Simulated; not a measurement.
# Ho2O2Cl2, a composed functional: a self-consistent calculation at fixed positions

Program: an electronic-structure code (development build), plane waves with its own PAW datasets. The cell matches entry 9009168 of the Crystallography Open Database, at 0.995 times its volume per atom.

## Input

Lengths are in Å, energies in eV and positions fractional. Keys for the starting density, mixing and convergence are left out.

```yaml
crystal:
  lattice:
    - [3.886617, 0.0, 0.0]
    - [0.0, 3.886617, 0.0]
    - [0.0, 0.0, 6.591176]
  atoms:
    - { symbol: Ho, position: [0.0, 0.5, 0.17], spin: 4.0 }
    - { symbol: Ho, position: [0.5, 0.0, 0.83], spin: -4.0 }
    - { symbol: O, position: [0.0, 0.0, 0.0] }
    - { symbol: O, position: [0.5, 0.5, 0.0] }
    - { symbol: Cl, position: [0.0, 0.5, 0.63] }
    - { symbol: Cl, position: [0.5, 0.0, 0.37] }
kpoints:
  mp_grid: { grid: [5, 5, 3], shift: [0, 0, 0] }
magnetization:
  spin_polarized: true
scf:
  occupations: { method: fermi_dirac }
hamiltonian:
  pseudopotentials: { kind: paw }
  xc: { exchange: pbe, correlation: pbe, exx: { coeff: 0.442 } }
basis:
  ecutwfc: 420
```

## Result

- Free energy: -25946.4348 eV per cell, -4324.4058 eV per atom (its zero depends on the PAW datasets)
- Energy extrapolated to zero smearing: -25946.4348 eV per cell
- Valence electrons: 68
- k-points at the start of the run: 12
- Spin: collinear
- Total spin moment of the cell: about 0.0 μB

Electrons near each atom are the smooth valence density's integral over a sphere (radii in Å: Ho 1.40, O 0.95, Cl 1.28). The spheres may overlap, only waves up to 11 Å⁻¹ are summed, and the values aren't ionic charges. The spin moments are the program's own, from other spheres that don't overlap.

| Atom | Electrons | Spin moment, μB |
|---|---|---|
| Ho 1 | 18.78 | 3.97 |
| Ho 2 | 18.78 | -3.97 |
| O 3 | 5.84 | 0.00 |
| O 4 | 5.84 | 0.00 |
| Cl 5 | 6.31 | 0.00 |
| Cl 6 | 6.31 | 0.00 |

Long-wave Fourier components of the smooth valence density, as its integral over the cell times exp(-iG·r), in electrons:

| h k l | d, Å | Re | Im |
|---|---|---|---|
| 0 0 1 | 6.591 | 21.1 | 0.00 |
| 0 1 1 | 3.348 | 0.00 | 19.2 |
| 0 1 -1 | 3.348 | 0.00 | -19.2 |
| 1 0 1 | 3.348 | 0.00 | -19.2 |
| 1 0 -1 | 3.348 | 0.00 | 19.2 |
| 0 0 2 | 3.296 | -5.87 | 0.00 |
| 1 1 0 | 2.748 | -22.6 | 0.00 |
| 1 -1 0 | 2.748 | -22.6 | 0.00 |
| 1 1 1 | 2.537 | 0.45 | 0.00 |
| 1 1 -1 | 2.537 | 0.45 | 0.00 |
| 1 -1 1 | 2.537 | 0.45 | 0.00 |
| 1 -1 -1 | 2.537 | 0.45 | 0.00 |
| 0 1 2 | 2.514 | 0.00 | 25.0 |
| 0 1 -2 | 2.514 | 0.00 | -25.0 |

This state isn't known to be the ground state. An open f shell has many self-consistent states, and a run often ends in a higher one.
